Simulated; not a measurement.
# Si2Li2Ga2, r2SCAN: a self-consistent calculation at fixed positions

Program: an electronic-structure code (development build), plane waves with its own PAW datasets. The cell is strained, with displaced atoms. It was generated, and needn't be a real material.

## Input

Lengths are in Å, energies in eV and positions fractional. Keys for the starting density, mixing and convergence are left out.

```yaml
crystal:
  lattice:
    - [-3.003881, 6.067034, 2.839181]
    - [2.966261, -0.055112, 2.911786]
    - [2.968453, 3.044455, -0.057304]
  atoms:
    - { symbol: Si, position: [0.192014, 0.780219, 0.523627] }
    - { symbol: Si, position: [0.810214, 0.202186, 0.417105] }
    - { symbol: Li, position: [0.017251, 0.033037, 0.004264] }
    - { symbol: Li, position: [0.486285, 0.5189, 0.958138] }
    - { symbol: Ga, position: [0.099498, 0.336463, 0.280849] }
    - { symbol: Ga, position: [0.644262, 0.797987, 0.247047] }
kpoints:
  mp_grid: { grid: [3, 5, 5], shift: [0.0, 0.0, 0.5] }
magnetization:
  spin_polarized: false
scf:
  occupations: { method: fermi_dirac }
  lower_state_search: "off"
hamiltonian:
  pseudopotentials: { kind: paw }
  xc: r2scan
basis:
  ecutwfc: 500
```

## Result

- Free energy: -9267.2646 eV per cell, -1544.5441 eV per atom (its zero depends on the PAW datasets)
- Energy extrapolated to zero smearing: -9267.2510 eV per cell
- Valence electrons: 40
- k-points at the start of the run: 38
- Spin: not polarised

Electrons near each atom are the smooth valence density's integral over a sphere (radii in Å: Si 1.40, Li 1.40, Ga 1.40). The spheres may overlap, only waves up to 11 Å⁻¹ are summed, and the values aren't ionic charges.

| Atom | Electrons |
|---|---|
| Si 1 | 3.23 |
| Si 2 | 3.60 |
| Li 3 | 3.17 |
| Li 4 | 2.65 |
| Ga 5 | 12.72 |
| Ga 6 | 11.99 |

Long-wave Fourier components of the smooth valence density, as the integral over the cell of the density times exp(-iG·r), in electrons:

| h k l | d, Å | Re | Im |
|---|---|---|---|
| 1 0 0 | 6.844 | 4.61 | 1.94 |
| 1 0 1 | 3.686 | 0.47 | -1.57 |
| 0 1 1 | 3.569 | 0.45 | 2.74 |
| 0 1 0 | 3.567 | -1.37 | 0.80 |
| 0 0 1 | 3.482 | -0.70 | -19.5 |
| 1 -1 0 | 3.477 | 7.77 | 18.7 |
| 2 0 0 | 3.422 | 2.43 | -18.7 |
| 1 1 1 | 3.393 | -4.70 | 17.5 |
| 2 0 1 | 3.052 | -12.6 | 1.47 |
| 1 -1 -1 | 2.977 | -11.6 | 4.14 |
| 1 1 0 | 2.921 | -11.2 | -7.33 |
| 2 -1 0 | 2.779 | -4.32 | 5.75 |
| 1 0 -1 | 2.731 | -4.20 | 3.10 |
| 2 1 1 | 2.693 | -1.08 | -0.87 |

This state isn't known to be the ground state.
